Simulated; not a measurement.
# Ge2Ag2La2, r2SCAN: a self-consistent calculation at fixed positions

Program: an electronic-structure code (development build), plane waves with its own PAW datasets. The cell matches entry 1509369 of the Crystallography Open Database, at 0.984 times its volume per atom.

## Input

Lengths are in Å, energies in eV and positions fractional. Keys for the starting density, mixing and convergence are left out.

```yaml
crystal:
  lattice:
    - [2.267468, 3.927369, 0.0]
    - [-2.267468, 3.927369, 0.0]
    - [0.0, 0.0, 7.855733]
  atoms:
    - { symbol: Ge, position: [0.3333, 0.3334, 0.4582] }
    - { symbol: Ge, position: [0.6666, 0.6667, 0.9582] }
    - { symbol: Ag, position: [0.3333, 0.3334, 0.0014] }
    - { symbol: Ag, position: [0.6666, 0.6667, 0.5014] }
    - { symbol: La, position: [0.0, 0.0, 0.25] }
    - { symbol: La, position: [0.0, 0.0, 0.75] }
kpoints:
  mp_grid: { grid: [5, 5, 3], shift: [0.0, 0.0, 0.0] }
magnetization:
  spin_polarized: false
scf:
  occupations: { method: fermi_dirac }
  lower_state_search: "off"
hamiltonian:
  pseudopotentials: { kind: paw }
  xc: r2scan
basis:
  ecutwfc: 500
```

## Result

- Free energy: -36347.2895 eV per cell, -6057.8816 eV per atom (its zero depends on the PAW datasets)
- Energy extrapolated to zero smearing: -36347.2772 eV per cell
- Valence electrons: 88
- k-points at the start of the run: 24
- Spin: not polarised

Electrons near each atom are the smooth valence density's integral over a sphere (radii in Å: Ge 1.40, Ag 1.40, La 1.40). The spheres may overlap, only waves up to 11 Å⁻¹ are summed, and the values aren't ionic charges.

| Atom | Electrons |
|---|---|
| Ge 1 | 13.07 |
| Ge 2 | 13.07 |
| Ag 3 | 18.24 |
| Ag 4 | 18.24 |
| La 5 | 8.19 |
| La 6 | 8.19 |

Long-wave Fourier components of the smooth valence density, as the integral over the cell of the density times exp(-iG·r), in electrons:

| h k l | d, Å | Re | Im |
|---|---|---|---|
| 0 0 2 | 3.928 | 37.3 | 10.7 |
| 0 1 0 | 3.927 | -14.4 | 0.01 |
| 1 0 0 | 3.927 | -14.4 | -0.01 |
| 1 1 0 | 3.927 | -14.4 | 0.00 |
| 0 1 1 | 3.513 | -5.05 | -6.49 |
| 0 1 -1 | 3.513 | 5.05 | -6.50 |
| 1 0 1 | 3.513 | -5.05 | -6.50 |
| 1 0 -1 | 3.513 | 5.05 | -6.49 |
| 1 1 1 | 3.513 | 5.05 | 6.49 |
| 1 1 -1 | 3.513 | -5.05 | 6.49 |
| 0 1 2 | 2.777 | -26.8 | -4.45 |
| 0 1 -2 | 2.777 | -26.8 | 4.46 |
| 1 0 2 | 2.777 | -26.8 | -4.46 |
| 1 0 -2 | 2.777 | -26.8 | 4.45 |

This state isn't known to be the ground state.
